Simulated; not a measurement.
# H8Y4AuLi, a composed functional: a self-consistent calculation at fixed positions

Program: an electronic-structure code (development build), plane waves with its own PAW datasets. The cell is a known structure type with other elements put in, then strained and with its atoms displaced. It was generated, and needn't be a real material.

## Input

Lengths are in Å, energies in eV and positions fractional. Keys for the starting density, mixing and convergence are left out.

```yaml
crystal:
  lattice:
    - [-5.368319, 0.027783, 0.077195]
    - [0.027754, -5.514843, 0.061265]
    - [-0.097295, 2.691148, 5.874039]
  atoms:
    - { symbol: H, position: [0.718817, 0.726627, 0.992935] }
    - { symbol: H, position: [0.280442, 0.244037, 0.982978] }
    - { symbol: H, position: [0.784765, 0.239144, 0.007256] }
    - { symbol: H, position: [0.255251, 0.764327, 0.000785] }
    - { symbol: "Y", position: [0.980309, 0.105183, 0.283026] }
    - { symbol: "Y", position: [0.000639, 0.827027, 0.679724] }
    - { symbol: "Y", position: [0.53366, 0.351375, 0.692819] }
    - { symbol: "Y", position: [0.476116, 0.64169, 0.285663] }
    - { symbol: Au, position: [0.479768, 0.950511, 0.995596] }
    - { symbol: H, position: [0.714558, 0.020364, 0.510992] }
    - { symbol: H, position: [0.239727, 0.48725, 0.505381] }
    - { symbol: H, position: [0.240833, 0.060531, 0.539134] }
    - { symbol: H, position: [0.772562, 0.509658, 0.521297] }
    - { symbol: Li, position: [0.985152, 0.528317, 0.021634] }
kpoints:
  mp_grid: { grid: [4, 4, 3], shift: [0.0, 0.0, 0.0] }
magnetization:
  spin_polarized: false
scf:
  occupations: { method: fermi_dirac, width: 0.0418 }
  lower_state_search: "off"
hamiltonian:
  pseudopotentials: { kind: paw }
  xc: { exchange: rpw86, correlation: lda }
basis:
  ecutwfc: 420
```

## Result

- Free energy: -29393.0390 eV per cell, -2099.5028 eV per atom (its zero depends on the PAW datasets)
- Energy extrapolated to zero smearing: -29393.0315 eV per cell
- Valence electrons: 74
- k-points at the start of the run: 26
- Spin: not polarised

Electrons near each atom are the smooth valence density's integral over a sphere (radii in Å: H 0.66, Y 1.40, Au 1.40, Li 1.40). The spheres may overlap, only waves up to 11 Å⁻¹ are summed, and the values aren't ionic charges.

| Atom | Electrons |
|---|---|
| H 1 | 0.73 |
| H 2 | 0.67 |
| H 3 | 0.67 |
| H 4 | 0.79 |
| Y 5 | 8.88 |
| Y 6 | 8.91 |
| Y 7 | 8.95 |
| Y 8 | 8.86 |
| Au 9 | 18.16 |
| H 10 | 0.76 |
| H 11 | 0.73 |
| H 12 | 0.73 |
| H 13 | 0.76 |
| Li 14 | 2.96 |

Long-wave Fourier components of the smooth valence density, as its integral over the cell times exp(-iG·r), in electrons:

| h k l | d, Å | Re | Im |
|---|---|---|---|
| 0 0 1 | 5.902 | 8.40 | -0.37 |
| 1 0 0 | 5.367 | -13.5 | -0.36 |
| 0 1 0 | 5.039 | 12.9 | 6.77 |
| 0 1 -1 | 4.953 | 11.7 | 6.03 |
| 1 0 1 | 4.028 | -14.0 | -2.98 |
| 1 0 -1 | 3.915 | -11.3 | -1.12 |
| 1 -1 1 | 3.679 | 1.19 | 2.02 |
| 1 1 0 | 3.678 | 2.95 | -3.59 |
| 1 -1 0 | 3.669 | -2.17 | 0.46 |
| 1 1 -1 | 3.601 | -3.01 | -5.23 |
| 0 1 1 | 3.237 | 10.6 | 2.67 |
| 0 1 -2 | 3.169 | 9.50 | 1.63 |
| 0 0 2 | 2.951 | 2.43 | -3.59 |
| 1 1 1 | 2.793 | -26.9 | -8.94 |

This state isn't known to be the ground state.
